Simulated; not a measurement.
# Ag6Y3In3, a composed functional: a self-consistent calculation at fixed positions

Program: an electronic-structure code (development build), plane waves with its own PAW datasets. The cell is a slab in vacuum. It was generated, and needn't be a real material.

## Input

Lengths are in Å, energies in eV and positions fractional. Keys for the starting density, mixing and convergence are left out.

```yaml
crystal:
  lattice:
    - [5.065973, 0.0, 0.0]
    - [2.584008, -4.285882, 0.0]
    - [0.0, 0.0, 25.083836]
  atoms:
    - { symbol: Ag, position: [0.273083, 0.275705, 0.023621] }
    - { symbol: Ag, position: [0.613678, 0.633447, 0.189745] }
    - { symbol: Ag, position: [0.900386, 0.994646, 0.346604] }
    - { symbol: Ag, position: [0.951357, 0.933586, 0.106897] }
    - { symbol: Ag, position: [0.253346, 0.262064, 0.264107] }
    - { symbol: Ag, position: [0.654284, 0.600788, 0.425322] }
    - { symbol: "Y", position: [0.639857, 0.618844, 0.057236] }
    - { symbol: "Y", position: [0.953935, 0.895681, 0.227525] }
    - { symbol: "Y", position: [0.252101, 0.290714, 0.384424] }
    - { symbol: In, position: [0.353409, 0.194116, 0.141057] }
    - { symbol: In, position: [0.730784, 0.557193, 0.303045] }
    - { symbol: In, position: [0.978884, 0.933139, 0.465585] }
kpoints:
  mp_grid: { grid: [4, 4, 1], shift: [0.0, 0.0, 0.0] }
magnetization:
  spin_polarized: false
scf:
  occupations: { method: fermi_dirac }
  lower_state_search: "off"
hamiltonian:
  pseudopotentials: { kind: paw }
  xc: { exchange: { rpw86: 0.28, pbe: 0.72 }, correlation: vwn5 }
basis:
  ecutwfc: 420
```

## Result

- Free energy: -74657.7328 eV per cell, -6221.4777 eV per atom (its zero depends on the PAW datasets)
- Energy extrapolated to zero smearing: -74657.5740 eV per cell
- Valence electrons: 186
- k-points at the start of the run: 10
- Spin: not polarised

Electrons near each atom are the smooth valence density's integral over a sphere (radii in Å: Ag 1.40, Y 1.40, In 1.40). The spheres may overlap, only waves up to 11 Å⁻¹ are summed, and the values aren't ionic charges.

| Atom | Electrons |
|---|---|
| Ag 1 | 18.07 |
| Ag 2 | 18.18 |
| Ag 3 | 18.21 |
| Ag 4 | 18.12 |
| Ag 5 | 18.27 |
| Ag 6 | 18.10 |
| Y 7 | 8.80 |
| Y 8 | 8.93 |
| Y 9 | 8.89 |
| In 10 | 11.53 |
| In 11 | 11.68 |
| In 12 | 11.37 |

Long-wave Fourier components of the smooth valence density, as the integral over the cell of the density times exp(-iG·r), in electrons:

| h k l | d, Å | Re | Im |
|---|---|---|---|
| 0 0 1 | 25.084 | 6.06 | -122 |
| 0 0 2 | 12.542 | -7.28 | 0.67 |
| 0 0 3 | 8.361 | 7.44 | -35.1 |
| 0 0 4 | 6.271 | -2.72 | -0.81 |
| 0 0 5 | 5.017 | 6.35 | -20.7 |
| 1 1 0 | 4.384 | -13.2 | -5.95 |
| 1 0 0 | 4.338 | 9.27 | 9.38 |
| 1 1 1 | 4.319 | -24.3 | 16.3 |
| 1 1 -1 | 4.319 | -12.2 | -0.61 |
| 0 1 0 | 4.286 | 4.85 | -2.67 |
| 1 0 1 | 4.275 | 0.26 | -26.9 |
| 1 0 -1 | 4.275 | -20.6 | -15.7 |
| 0 1 1 | 4.225 | 1.08 | -16.4 |
| 0 1 -1 | 4.225 | 1.00 | -10.2 |

This state isn't known to be the ground state.
